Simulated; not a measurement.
# Be3F6, PBE: a self-consistent calculation at fixed positions

Program: an electronic-structure code (development build), plane waves with its own PAW datasets. The cell is strained, with displaced atoms. It was generated, and needn't be a real material.

## Input

Lengths are in Å, energies in eV and positions fractional. Keys for the starting density, mixing and convergence are left out.

```yaml
crystal:
  lattice:
    - [4.517992, -0.01227, 0.130545]
    - [-2.269622, 3.989003, -0.130768]
    - [0.144384, -0.083645, 5.326244]
  atoms:
    - { symbol: Be, position: [0.465838, 0.98197, 0.339137] }
    - { symbol: Be, position: [0.995425, 0.459643, 0.670877] }
    - { symbol: Be, position: [0.530478, 0.531067, 0.997697] }
    - { symbol: F, position: [0.435385, 0.287676, 0.219339] }
    - { symbol: F, position: [0.718914, 0.143096, 0.54415] }
    - { symbol: F, position: [0.846035, 0.589072, 0.889893] }
    - { symbol: F, position: [0.269263, 0.414812, 0.78724] }
    - { symbol: F, position: [0.150841, 0.736249, 0.456627] }
    - { symbol: F, position: [0.590975, 0.853555, 0.128508] }
kpoints:
  mp_grid: { grid: [5, 5, 4], shift: [0.0, 0.5, 0.0] }
magnetization:
  spin_polarized: false
scf:
  occupations: { method: methfessel_paxton, width: 0.1224 }
  lower_state_search: "off"
hamiltonian:
  pseudopotentials: { kind: paw }
  xc: pbe
basis:
  ecutwfc: 420
```

## Result

- Free energy: -5140.3748 eV per cell, -571.1528 eV per atom (its zero depends on the PAW datasets)
- Energy extrapolated to zero smearing: -5140.3748 eV per cell
- Valence electrons: 48
- k-points at the start of the run: 51
- Spin: not polarised

Electrons near each atom are the smooth valence density's integral over a sphere (radii in Å: Be 1.31, F 0.96). The spheres may overlap, only waves up to 11 Å⁻¹ are summed, and the values aren't ionic charges.

| Atom | Electrons |
|---|---|
| Be 1 | 6.85 |
| Be 2 | 5.78 |
| Be 3 | 6.88 |
| F 4 | 6.81 |
| F 5 | 6.86 |
| F 6 | 6.89 |
| F 7 | 6.84 |
| F 8 | 6.86 |
| F 9 | 6.88 |

Long-wave Fourier components of the smooth valence density, as its integral over the cell times exp(-iG·r), in electrons:

| h k l | d, Å | Re | Im |
|---|---|---|---|
| 0 0 1 | 5.318 | -0.27 | -0.59 |
| 0 1 0 | 3.981 | -5.65 | 0.40 |
| 1 -1 0 | 3.933 | -4.75 | -0.32 |
| 1 0 0 | 3.919 | -6.42 | 0.91 |
| 1 -1 1 | 3.264 | 8.90 | 0.11 |
| 0 1 -1 | 3.237 | -7.91 | 11.5 |
| 1 0 1 | 3.206 | -4.97 | 12.9 |
| 0 1 1 | 3.139 | -4.53 | -6.04 |
| 1 0 -1 | 3.107 | -4.16 | -6.30 |
| 1 -1 -1 | 3.069 | 14.0 | -0.16 |
| 0 0 2 | 2.659 | 0.15 | 0.30 |
| 1 -2 0 | 2.292 | -6.55 | 11.0 |
| 1 1 0 | 2.284 | -4.80 | 11.5 |
| 1 -1 2 | 2.272 | -3.12 | -0.67 |

This state isn't known to be the ground state.
